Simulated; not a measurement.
# Cs2Ag6Cu2, revPBE: a self-consistent calculation at fixed positions

Program: an electronic-structure code (development build), plane waves with its own PAW datasets. The cell is a known structure type with other elements put in, then strained and with its atoms displaced. It was generated, and needn't be a real material.

## Input

Lengths are in Å, energies in eV and positions fractional. Keys for the starting density, mixing and convergence are left out.

```yaml
crystal:
  lattice:
    - [3.392462, 6.113315, 0.050916]
    - [-3.469814, 6.157974, -0.104309]
    - [0.129431, -0.025704, 5.741961]
  atoms:
    - { symbol: Cs, position: [0.337769, 0.355239, 0.255694] }
    - { symbol: Cs, position: [0.648997, 0.696593, 0.759701] }
    - { symbol: Ag, position: [0.135683, 0.652784, 0.762345] }
    - { symbol: Ag, position: [0.311359, 0.850125, 0.186207] }
    - { symbol: Ag, position: [0.146468, 0.178045, 0.772094] }
    - { symbol: Ag, position: [0.808632, 0.369579, 0.268071] }
    - { symbol: Ag, position: [0.690432, 0.121571, 0.746738] }
    - { symbol: Ag, position: [0.835627, 0.819771, 0.242129] }
    - { symbol: Cu, position: [0.958289, 0.038482, 0.984103] }
    - { symbol: Cu, position: [0.984982, 0.013391, 0.511463] }
kpoints:
  mp_grid: { grid: [3, 3, 3], shift: [0.5, 0.0, 0.5] }
magnetization:
  spin_polarized: false
scf:
  occupations: { method: fermi_dirac, width: 0.011 }
  lower_state_search: "off"
hamiltonian:
  pseudopotentials: { kind: paw }
  xc: revpbe
basis:
  ecutwfc: 420
```

## Result

- Free energy: -70185.2661 eV per cell, -7018.5266 eV per atom (its zero depends on the PAW datasets)
- Energy extrapolated to zero smearing: -70185.2652 eV per cell
- Valence electrons: 170
- k-points at the start of the run: 14
- Spin: not polarised

Electrons near each atom are the smooth valence density's integral over a sphere (radii in Å: Cs 1.40, Ag 1.40, Cu 1.40). The spheres may overlap, only waves up to 11 Å⁻¹ are summed, and the values aren't ionic charges.

| Atom | Electrons |
|---|---|
| Cs 1 | 6.73 |
| Cs 2 | 6.76 |
| Ag 3 | 18.02 |
| Ag 4 | 18.04 |
| Ag 5 | 18.08 |
| Ag 6 | 18.01 |
| Ag 7 | 18.34 |
| Ag 8 | 18.01 |
| Cu 9 | 19.05 |
| Cu 10 | 18.79 |

Long-wave Fourier components of the smooth valence density, as its integral over the cell times exp(-iG·r), in electrons:

| h k l | d, Å | Re | Im |
|---|---|---|---|
| 1 1 0 | 6.135 | 39.0 | 2.68 |
| 0 1 0 | 6.018 | 44.1 | -1.09 |
| 1 0 0 | 5.954 | 50.9 | 10.1 |
| 0 0 1 | 5.737 | 8.91 | 4.23 |
| 0 1 -1 | 4.246 | -13.1 | -4.77 |
| 1 1 -1 | 4.208 | 20.7 | -3.04 |
| 1 0 1 | 4.206 | 13.9 | 1.79 |
| 1 1 1 | 4.173 | -18.6 | -5.21 |
| 0 1 1 | 4.065 | 22.1 | 12.4 |
| 1 0 -1 | 4.061 | -15.7 | -14.1 |
| 1 2 0 | 3.532 | 10.8 | -5.01 |
| 2 1 0 | 3.493 | 9.02 | 7.45 |
| 1 -1 0 | 3.428 | 10.9 | 8.88 |
| 2 2 0 | 3.067 | -20.7 | -6.41 |

This state isn't known to be the ground state.
